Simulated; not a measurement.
# Ca2H2I2, a composed functional: a self-consistent calculation at fixed positions

Program: an electronic-structure code (development build), plane waves with its own PAW datasets. The cell is a known structure type with other elements put in, at an estimated volume, with no exact symmetry. It was generated, and needn't be a real material.

## Input

Lengths are in Å, energies in eV and positions fractional. Keys for the starting density, mixing and convergence are left out.

```yaml
crystal:
  lattice:
    - [4.20230433, 0.09153419, 0.07159022]
    - [0.09153419, 4.08834617, 0.04393484]
    - [0.14679956, 0.09009139, 8.79590667]
  atoms:
    - { symbol: Ca, position: [0.005597, 0.488549, 0.142407] }
    - { symbol: Ca, position: [0.527662, 0.990129, 0.870626] }
    - { symbol: H, position: [0.983687, 0.967111, 3.2e-05] }
    - { symbol: H, position: [0.516006, 0.496807, 0.998668] }
    - { symbol: I, position: [0.006168, 0.506383, 0.678033] }
    - { symbol: I, position: [0.481211, 0.025483, 0.336512] }
kpoints:
  mp_grid: { grid: [4, 5, 2], shift: [0.5, 0.5, 0.0] }
magnetization:
  spin_polarized: false
scf:
  occupations: { method: fermi_dirac, width: 0.0179 }
  lower_state_search: "off"
hamiltonian:
  pseudopotentials: { kind: paw }
  xc: { exchange: { slater: 0.77, b88: 0.23 }, correlation: lda }
basis:
  ecutwfc: 420
```

## Result

- Free energy: -18437.9005 eV per cell, -3072.9834 eV per atom (its zero depends on the PAW datasets)
- Energy extrapolated to zero smearing: -18437.9005 eV per cell
- Valence electrons: 56
- k-points at the start of the run: 20
- Spin: not polarised

Electrons near each atom are the smooth valence density's integral over a sphere (radii in Å: Ca 1.40, H 0.66, I 1.40). The spheres may overlap, only waves up to 11 Å⁻¹ are summed, and the values aren't ionic charges.

| Atom | Electrons |
|---|---|
| Ca 1 | 8.35 |
| Ca 2 | 8.37 |
| H 3 | 0.64 |
| H 4 | 0.64 |
| I 5 | 15.12 |
| I 6 | 15.11 |

Long-wave Fourier components of the smooth valence density, as its integral over the cell times exp(-iG·r), in electrons:

| h k l | d, Å | Re | Im |
|---|---|---|---|
| 0 0 1 | 8.791 | -1.29 | 0.23 |
| 0 0 2 | 4.395 | -14.2 | 1.48 |
| 1 0 0 | 4.197 | 0.18 | -0.83 |
| 0 1 0 | 4.085 | -0.17 | -1.41 |
| 1 0 1 | 3.837 | -1.25 | 13.2 |
| 1 0 -1 | 3.740 | 2.39 | -9.48 |
| 0 1 1 | 3.733 | -3.24 | -10.2 |
| 0 1 -1 | 3.677 | 2.24 | 11.9 |
| 1 0 2 | 3.087 | -2.97 | -27.5 |
| 0 1 2 | 3.022 | 3.52 | 28.7 |
| 1 1 0 | 2.993 | -29.7 | 1.82 |
| 1 0 -2 | 2.987 | -2.06 | 28.7 |
| 0 1 -2 | 2.963 | 1.47 | -26.8 |
| 0 0 3 | 2.930 | 11.9 | -1.54 |

This state isn't known to be the ground state.
